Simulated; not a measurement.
# Rh4Ce4Ge4, PBE: a self-consistent calculation at fixed positions

Program: an electronic-structure code (development build), plane waves with its own PAW datasets. The cell is a slab in vacuum. It was generated, and needn't be a real material.

## Input

Lengths are in Å, energies in eV and positions fractional. Keys for the starting density, mixing and convergence are left out.

```yaml
crystal:
  lattice:
    - [7.167313, 0.0, 0.0]
    - [0.026771, 4.380616, 0.0]
    - [0.0, 0.0, 17.481613]
  atoms:
    - { symbol: Rh, position: [0.638092, 0.240365, 0.068278] }
    - { symbol: Rh, position: [0.870504, 0.729388, 0.26785] }
    - { symbol: Rh, position: [0.150693, 0.222997, 0.321727] }
    - { symbol: Rh, position: [0.351752, 0.732689, 0.125698] }
    - { symbol: Ce, position: [0.986573, 0.242704, 0.167793] }
    - { symbol: Ce, position: [0.519776, 0.732795, 0.36174] }
    - { symbol: Ce, position: [0.491342, 0.218974, 0.227841] }
    - { symbol: Ce, position: [0.015869, 0.762529, 0.032516] }
    - { symbol: Ge, position: [0.304677, 0.254149, 0.052261] }
    - { symbol: Ge, position: [0.198602, 0.751383, 0.255043] }
    - { symbol: Ge, position: [0.814336, 0.227711, 0.341165] }
    - { symbol: Ge, position: [0.701553, 0.734882, 0.14273] }
kpoints:
  mp_grid: { grid: [3, 4, 1], shift: [0.5, 0.5, 0.0] }
magnetization:
  spin_polarized: false
scf:
  occupations: { method: fermi_dirac }
  lower_state_search: "off"
hamiltonian:
  pseudopotentials: { kind: paw }
  xc: pbe
basis:
  ecutwfc: 420
```

## Result

- Free energy: -69098.3045 eV per cell, -5758.1920 eV per atom (its zero depends on the PAW datasets)
- Energy extrapolated to zero smearing: -69097.8804 eV per cell
- Valence electrons: 172
- k-points at the start of the run: 6
- Spin: not polarised

Electrons near each atom are the smooth valence density's integral over a sphere (radii in Å: Rh 1.40, Ce 1.40, Ge 1.40). The spheres may overlap, only waves up to 11 Å⁻¹ are summed, and the values aren't ionic charges.

| Atom | Electrons |
|---|---|
| Rh 1 | 16.24 |
| Rh 2 | 16.50 |
| Rh 3 | 16.33 |
| Rh 4 | 16.42 |
| Ce 5 | 9.55 |
| Ce 6 | 9.40 |
| Ce 7 | 9.53 |
| Ce 8 | 9.41 |
| Ge 9 | 13.14 |
| Ge 10 | 13.45 |
| Ge 11 | 13.10 |
| Ge 12 | 13.28 |

Long-wave Fourier components of the smooth valence density, as the integral over the cell of the density times exp(-iG·r), in electrons:

| h k l | d, Å | Re | Im |
|---|---|---|---|
| 0 0 1 | 17.482 | 42.9 | -124 |
| 0 0 2 | 8.741 | -34.1 | -26.0 |
| 1 0 0 | 7.167 | 1.40 | -1.62 |
| 1 0 1 | 6.631 | -11.0 | -10.5 |
| 1 0 -1 | 6.631 | -11.6 | 0.38 |
| 0 0 3 | 5.827 | 24.8 | -14.1 |
| 1 0 2 | 5.542 | -18.6 | 17.2 |
| 1 0 -2 | 5.542 | -13.8 | -19.7 |
| 1 0 3 | 4.521 | 19.2 | 21.4 |
| 1 0 -3 | 4.521 | 11.0 | -28.6 |
| 0 1 0 | 4.381 | 1.81 | -0.21 |
| 0 0 4 | 4.370 | -9.31 | -46.3 |
| 0 1 1 | 4.249 | 4.46 | 0.08 |
| 0 1 -1 | 4.249 | -7.49 | 2.77 |

This state isn't known to be the ground state. Spin polarisation was switched off, and a magnetic state may lie much lower.
